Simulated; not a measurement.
# GaAs, PBE: a self-consistent calculation at fixed positions

Program: an electronic-structure code (development build), plane waves with its own PAW datasets. The cell is a known structure type with other elements put in, at an estimated volume. It was generated, and needn't be a real material.

## Input

Lengths are in Å, energies in eV and positions fractional. Keys for the starting density, mixing and convergence are left out.

```yaml
crystal:
  lattice:
    - [0.0, 2.776871, 2.776871]
    - [2.776871, 0.0, 2.776871]
    - [2.776871, 2.776871, 0.0]
  atoms:
    - { symbol: Ga, position: [0.0, 0.0, 0.0] }
    - { symbol: As, position: [0.25, 0.25, 0.25] }
kpoints:
  mp_grid: { grid: [6, 6, 6], shift: [0.0, 0.0, 0.0] }
magnetization:
  spin_polarized: false
scf:
  occupations: { method: fermi_dirac }
  lower_state_search: "off"
hamiltonian:
  pseudopotentials: { kind: paw }
  xc: pbe
basis:
  ecutwfc: 420
```

## Result

- Free energy: -8639.7340 eV per cell, -4319.8670 eV per atom (its zero depends on the PAW datasets)
- Energy extrapolated to zero smearing: -8639.7338 eV per cell
- Valence electrons: 28
- k-points at the start of the run: 16
- Spin: not polarised

Electrons near each atom are the smooth valence density's integral over a sphere (radii in Å: Ga 1.40, As 1.40). The spheres may overlap, only waves up to 11 Å⁻¹ are summed, and the values aren't ionic charges.

| Atom | Electrons |
|---|---|
| Ga 1 | 12.26 |
| As 2 | 14.30 |

Long-wave Fourier components of the smooth valence density, as its integral over the cell times exp(-iG·r), in electrons:

| h k l | d, Å | Re | Im |
|---|---|---|---|
| 0 0 1 | 3.207 | 9.40 | -10.5 |
| 0 1 0 | 3.207 | 9.40 | -10.5 |
| 1 0 0 | 3.207 | 9.40 | -10.5 |
| 1 1 1 | 3.207 | 9.40 | 10.5 |
| 0 1 1 | 2.777 | -0.87 | 0.00 |
| 1 0 1 | 2.777 | -0.87 | 0.00 |
| 1 1 0 | 2.777 | -0.87 | 0.00 |
| 1 2 1 | 1.964 | 13.8 | 0.00 |
| 2 1 1 | 1.964 | 13.8 | 0.00 |
| 0 1 -1 | 1.964 | 13.8 | 0.00 |
| 1 0 -1 | 1.964 | 13.8 | 0.00 |
| 1 1 2 | 1.964 | 13.8 | 0.00 |
| 1 -1 0 | 1.964 | 13.8 | 0.00 |
| 0 1 2 | 1.675 | 5.91 | 5.79 |

This state isn't known to be the ground state.
